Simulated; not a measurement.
# Rb2Al2H8, a composed functional: a self-consistent calculation at fixed positions

Program: an electronic-structure code (development build), plane waves with its own PAW datasets. The cell is a known structure type with other elements put in, then strained and with its atoms displaced. It was generated, and needn't be a real material.

## Input

Lengths are in Å, energies in eV and positions fractional. Keys for the starting density, mixing and convergence are left out.

```yaml
crystal:
  lattice:
    - [0.103279, 5.362119, -0.026269]
    - [5.529477, 0.103279, 0.214542]
    - [2.581848, 2.761416, -5.792405]
  atoms:
    - { symbol: Rb, position: [0.391149, 0.096272, 0.776191] }
    - { symbol: Rb, position: [0.598062, 0.897458, 0.24036] }
    - { symbol: Al, position: [0.898925, 0.650205, 0.719454] }
    - { symbol: Al, position: [0.131969, 0.372335, 0.234637] }
    - { symbol: H, position: [0.632255, 0.303618, 0.925604] }
    - { symbol: H, position: [0.820291, 0.433781, 0.423742] }
    - { symbol: H, position: [0.974958, 0.78876, 0.923026] }
    - { symbol: H, position: [0.27106, 0.118344, 0.401786] }
    - { symbol: H, position: [0.291642, 0.653743, 0.14249] }
    - { symbol: H, position: [0.208058, 0.546947, 0.565931] }
    - { symbol: H, position: [0.054589, 0.207212, 0.115014] }
    - { symbol: H, position: [0.689562, 0.876387, 0.574011] }
kpoints:
  mp_grid: { grid: [4, 4, 3], shift: [0.0, 0.5, 0.0] }
magnetization:
  spin_polarized: false
scf:
  occupations: { method: fermi_dirac }
  lower_state_search: "off"
hamiltonian:
  pseudopotentials: { kind: paw }
  xc:
    exchange: { pbe: { weight: 1.0, kappa: 1.013, mu: 0.1788 } }
    correlation: pbe
basis:
  ecutwfc: 420
```

## Result

- Free energy: -7680.6449 eV per cell, -640.0537 eV per atom (its zero depends on the PAW datasets)
- Energy extrapolated to zero smearing: -7680.6449 eV per cell
- Valence electrons: 32
- k-points at the start of the run: 24
- Spin: not polarised

Electrons near each atom are the smooth valence density's integral over a sphere (radii in Å: Rb 1.40, Al 1.40, H 0.66). The spheres may overlap, only waves up to 11 Å⁻¹ are summed, and the values aren't ionic charges.

| Atom | Electrons |
|---|---|
| Rb 1 | 7.53 |
| Rb 2 | 7.54 |
| Al 3 | 1.79 |
| Al 4 | 2.33 |
| H 5 | 0.61 |
| H 6 | 0.66 |
| H 7 | 0.61 |
| H 8 | 0.66 |
| H 9 | 0.71 |
| H 10 | 0.64 |
| H 11 | 0.71 |
| H 12 | 0.62 |

Long-wave Fourier components of the smooth valence density, as its integral over the cell times exp(-iG·r), in electrons:

| h k l | d, Å | Re | Im |
|---|---|---|---|
| 0 0 1 | 5.873 | 1.04 | -0.86 |
| 0 1 0 | 5.149 | 7.82 | 0.07 |
| 1 0 1 | 4.898 | 3.53 | -0.68 |
| 1 0 0 | 4.854 | -6.81 | -1.05 |
| 0 1 1 | 4.846 | 5.60 | -0.39 |
| 1 1 1 | 3.919 | -0.79 | 0.68 |
| 1 -1 0 | 3.771 | -3.46 | 0.06 |
| 1 1 0 | 3.333 | -10.6 | 0.01 |
| 0 1 -1 | 3.318 | -2.58 | -0.85 |
| 1 -1 1 | 3.267 | 10.3 | -0.80 |
| 1 1 2 | 3.191 | 10.2 | 0.14 |
| 1 0 2 | 3.180 | 6.40 | -0.09 |
| 1 0 -1 | 3.143 | -3.76 | -0.30 |
| 1 -1 -1 | 3.087 | -9.60 | -1.07 |

This state isn't known to be the ground state.
